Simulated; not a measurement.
# Cd4Mg4, a composed functional: a self-consistent calculation at fixed positions

Program: an electronic-structure code (development build), plane waves with its own PAW datasets. The cell is strained, with displaced atoms. It was generated, and needn't be a real material.

## Input

Lengths are in Å, energies in eV and positions fractional. Keys for the starting density, mixing and convergence are left out.

```yaml
crystal:
  lattice:
    - [5.030772, 3.267498, 0.046098]
    - [-5.013525, 3.240747, -0.04816]
    - [0.04969, -0.001686, 5.26209]
  atoms:
    - { symbol: Cd, position: [0.629539, 0.378877, 0.179985] }
    - { symbol: Cd, position: [0.124579, 0.871239, 0.18143] }
    - { symbol: Cd, position: [0.881272, 0.128198, 0.835333] }
    - { symbol: Cd, position: [0.377536, 0.624101, 0.836608] }
    - { symbol: Mg, position: [0.376067, 0.130082, 0.671559] }
    - { symbol: Mg, position: [0.882649, 0.637233, 0.680586] }
    - { symbol: Mg, position: [0.117162, 0.367411, 0.314499] }
    - { symbol: Mg, position: [0.629346, 0.87301, 0.3203] }
kpoints:
  mp_grid: { grid: [2, 2, 2], shift: [0, 0, 0] }
magnetization:
  spin_polarized: false
scf:
  occupations: { method: fermi_dirac }
hamiltonian:
  pseudopotentials: { kind: paw }
  xc:
    exchange: pbe
    correlation: pbe
    exx: { coeff: 0.234, omega: 0.287 }
basis:
  ecutwfc: 420
```

## Result

The hybrid ran on the mesh above. Its free energy and density were then corrected to a 4×4×4 mesh, by adding the change that a PBE run showed between the two meshes.

- Free energy: -40728.6618 eV per cell, -5091.0827 eV per atom (its zero depends on the PAW datasets)
- Valence electrons: 120
- k-points at the start of the run: 8
- Spin: not polarised

Electrons near each atom are the smooth valence density's integral over a sphere (radii in Å: Cd 1.40, Mg 1.40). The spheres may overlap, only waves up to 11 Å⁻¹ are summed, and the values aren't ionic charges.

| Atom | Electrons |
|---|---|
| Cd 1 | 18.78 |
| Cd 2 | 18.79 |
| Cd 3 | 18.78 |
| Cd 4 | 18.77 |
| Mg 5 | 8.86 |
| Mg 6 | 8.87 |
| Mg 7 | 8.88 |
| Mg 8 | 8.87 |

Long-wave Fourier components of the smooth valence density, as its integral over the cell times exp(-iG·r), in electrons:

| h k l | d, Å | Re | Im |
|---|---|---|---|
| 1 0 0 | 5.475 | 1.39 | 0.30 |
| 0 1 0 | 5.448 | -0.40 | 0.33 |
| 0 0 1 | 5.261 | 17.6 | -2.02 |
| 1 -1 0 | 5.021 | 1.06 | 0.00 |
| 1 0 1 | 3.812 | 1.14 | -0.17 |
| 0 1 -1 | 3.805 | -1.35 | -0.09 |
| 1 0 -1 | 3.775 | -0.52 | 0.26 |
| 0 1 1 | 3.764 | -0.99 | 0.37 |
| 1 -1 1 | 3.667 | -25.9 | 4.37 |
| 1 -1 -1 | 3.599 | 25.3 | 2.37 |
| 1 1 0 | 3.254 | 27.6 | -0.78 |
| 2 -1 0 | 2.983 | -0.43 | 0.46 |
| 1 -2 0 | 2.970 | -1.07 | 0.07 |
| 1 1 -1 | 2.768 | 36.4 | 0.12 |

This state isn't known to be the ground state.
